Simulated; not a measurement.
# Bi2Fe2O6, a composed functional: a self-consistent calculation at fixed positions

Program: an electronic-structure code (development build), plane waves with its own PAW datasets. The cell matches entry 2102911 of the Crystallography Open Database, at 0.986 times its volume per atom.

## Input

Lengths are in Å, energies in eV and positions fractional. Keys for the starting density, mixing and convergence are left out.

```yaml
crystal:
  lattice:
    - [2.78181763, 1.60607959, 4.61472803]
    - [-2.78181763, 1.60607959, 4.61472803]
    - [0.0, -3.21216913, 4.61472803]
  atoms:
    - { symbol: Bi, position: [0.0, 0.0, 0.0] }
    - { symbol: Bi, position: [0.5, 0.5, 0.5] }
    - { symbol: Fe, position: [0.22084, 0.22084, 0.22084] }
    - { symbol: Fe, position: [0.72084, 0.72084, 0.72084] }
    - { symbol: O, position: [0.40019, 0.52289, 0.93529] }
    - { symbol: O, position: [0.93529, 0.40019, 0.52289] }
    - { symbol: O, position: [0.52289, 0.93529, 0.40019] }
    - { symbol: O, position: [0.43529, 0.02289, 0.90019] }
    - { symbol: O, position: [0.02289, 0.90019, 0.43529] }
    - { symbol: O, position: [0.90019, 0.43529, 0.02289] }
kpoints:
  mp_grid: { grid: [4, 4, 4], shift: [0.0, 0.0, 0.0] }
magnetization:
  spin_polarized: false
scf:
  occupations: { method: fermi_dirac }
  lower_state_search: "off"
hamiltonian:
  pseudopotentials: { kind: paw }
  xc: { exchange: pbe, correlation: pbe }
basis:
  ecutwfc: 420
```

## Result

- Free energy: -37154.2503 eV per cell, -3715.4250 eV per atom (its zero depends on the PAW datasets)
- Energy extrapolated to zero smearing: -37154.0827 eV per cell
- Valence electrons: 98
- k-points at the start of the run: 13
- Spin: not polarised

Electrons near each atom are the smooth valence density's integral over a sphere (radii in Å: Bi 1.40, Fe 1.40, O 0.95). The spheres may overlap, only waves up to 11 Å⁻¹ are summed, and the values aren't ionic charges.

| Atom | Electrons |
|---|---|
| Bi 1 | 12.65 |
| Bi 2 | 12.65 |
| Fe 3 | 16.15 |
| Fe 4 | 16.15 |
| O 5 | 5.63 |
| O 6 | 5.63 |
| O 7 | 5.63 |
| O 8 | 5.63 |
| O 9 | 5.63 |
| O 10 | 5.63 |

Long-wave Fourier components of the smooth valence density, as its integral over the cell times exp(-iG·r), in electrons:

| h k l | d, Å | Re | Im |
|---|---|---|---|
| 0 1 1 | 3.955 | -10.2 | -15.8 |
| 1 0 1 | 3.955 | -10.2 | -15.8 |
| 1 1 0 | 3.955 | -10.2 | -15.8 |
| 1 2 1 | 2.811 | 26.4 | 8.57 |
| 2 1 1 | 2.811 | 26.4 | 8.57 |
| 1 1 2 | 2.811 | 26.4 | 8.57 |
| 0 1 -1 | 2.782 | 26.7 | 0.00 |
| 1 0 -1 | 2.782 | 26.7 | 0.00 |
| 1 -1 0 | 2.782 | 26.7 | 0.00 |
| 0 2 1 | 2.382 | 8.34 | -6.69 |
| 0 1 2 | 2.382 | -8.34 | 6.69 |
| 1 0 2 | 2.382 | 8.34 | -6.69 |
| 1 2 0 | 2.382 | -8.34 | 6.69 |
| 2 0 1 | 2.382 | -8.34 | 6.69 |

This state isn't known to be the ground state.
